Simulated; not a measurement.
# Co3F9, r2SCAN +U: a self-consistent calculation at fixed positions

Program: an electronic-structure code (development build), plane waves with its own PAW datasets. The cell is a crystal's, with a point defect. It was generated, and needn't be a real material.

## Input

Lengths are in Å, energies in eV and positions fractional. Keys for the starting density, mixing and convergence are left out.

```yaml
crystal:
  lattice:
    - [4.949926, 0.000638, -0.002082]
    - [-2.47441, 4.282792, -0.001655]
    - [-0.002728, -0.004079, 6.476796]
  atoms:
    - { symbol: Co, position: [0.003349, 0.020293, 0.005623] }
    - { symbol: F, position: [0.318148, 0.665055, 0.676397] }
    - { symbol: Co, position: [0.669394, 0.352385, 0.338058] }
    - { symbol: F, position: [0.680825, 0.680078, 0.494578] }
    - { symbol: F, position: [0.324178, 0.004369, 0.502887] }
    - { symbol: Co, position: [0.018305, 0.34096, 0.496591] }
    - { symbol: F, position: [0.167225, 0.838319, 0.17292] }
    - { symbol: F, position: [0.154384, 0.317397, 0.166314] }
    - { symbol: F, position: [0.652598, 0.823996, 0.179747] }
    - { symbol: F, position: [0.841618, 0.171178, 0.849721] }
    - { symbol: F, position: [0.352201, 0.174898, 0.829102] }
    - { symbol: F, position: [0.830396, 0.641425, 0.817446] }
kpoints:
  mp_grid: { grid: [4, 4, 3], shift: [0.0, 0.0, 0.0] }
magnetization:
  spin_polarized: false
scf:
  occupations: { method: fermi_dirac }
  lower_state_search: "off"
hamiltonian:
  pseudopotentials: { kind: paw }
  xc: r2scan
  hubbard:
    projectors: all-electron-ortho-atomic
    sites: [{ species: Co, l: d, u_eff: 5.18 }]
basis:
  ecutwfc: 500
```

## Result

- Free energy: -22658.2528 eV per cell, -1888.1877 eV per atom (its zero depends on the PAW datasets)
- Energy extrapolated to zero smearing: -22658.0637 eV per cell
- Valence electrons: 114
- k-points at the start of the run: 26
- Spin: not polarised

Electrons near each atom are the smooth valence density's integral over a sphere (radii in Å: Co 1.39, F 0.96). The spheres may overlap, only waves up to 11 Å⁻¹ are summed, and the values aren't ionic charges.

| Atom | Electrons |
|---|---|
| Co 1 | 18.86 |
| F 2 | 6.53 |
| Co 3 | 16.39 |
| F 4 | 6.60 |
| F 5 | 6.57 |
| Co 6 | 16.12 |
| F 7 | 6.68 |
| F 8 | 6.82 |
| F 9 | 6.66 |
| F 10 | 6.75 |
| F 11 | 6.58 |
| F 12 | 6.53 |

Eigenvalues of the Hubbard occupation matrices (for one spin):

- Co 1 3d: 0.27 0.30 0.97 0.97 0.98
- Co 3 3d: 0.17 0.51 0.99 1.00 1.00
- Co 6 3d: 0.11 0.56 0.99 1.00 1.00

Long-wave Fourier components of the smooth valence density, as the integral over the cell of the density times exp(-iG·r), in electrons:

| h k l | d, Å | Re | Im |
|---|---|---|---|
| 0 0 1 | 6.477 | -5.22 | -8.46 |
| 1 0 0 | 4.286 | 19.0 | 5.10 |
| 1 -1 0 | 4.285 | 7.27 | 0.09 |
| 0 1 0 | 4.283 | 3.63 | -15.0 |
| 1 0 -1 | 3.577 | 6.56 | -4.91 |
| 0 1 -1 | 3.575 | 29.7 | 3.87 |
| 1 -1 -1 | 3.574 | 26.3 | -0.52 |
| 1 -1 1 | 3.574 | 17.6 | 0.22 |
| 1 0 1 | 3.572 | 18.5 | -0.51 |
| 0 1 1 | 3.571 | 20.9 | 8.15 |
| 0 0 2 | 3.238 | 9.63 | 7.37 |
| 1 0 -2 | 2.586 | 41.3 | 0.85 |
| 0 1 -2 | 2.585 | -9.18 | -1.11 |
| 1 -1 -2 | 2.584 | -9.06 | 14.7 |

This state isn't known to be the ground state. Spin polarisation was switched off, and a magnetic state may lie much lower.
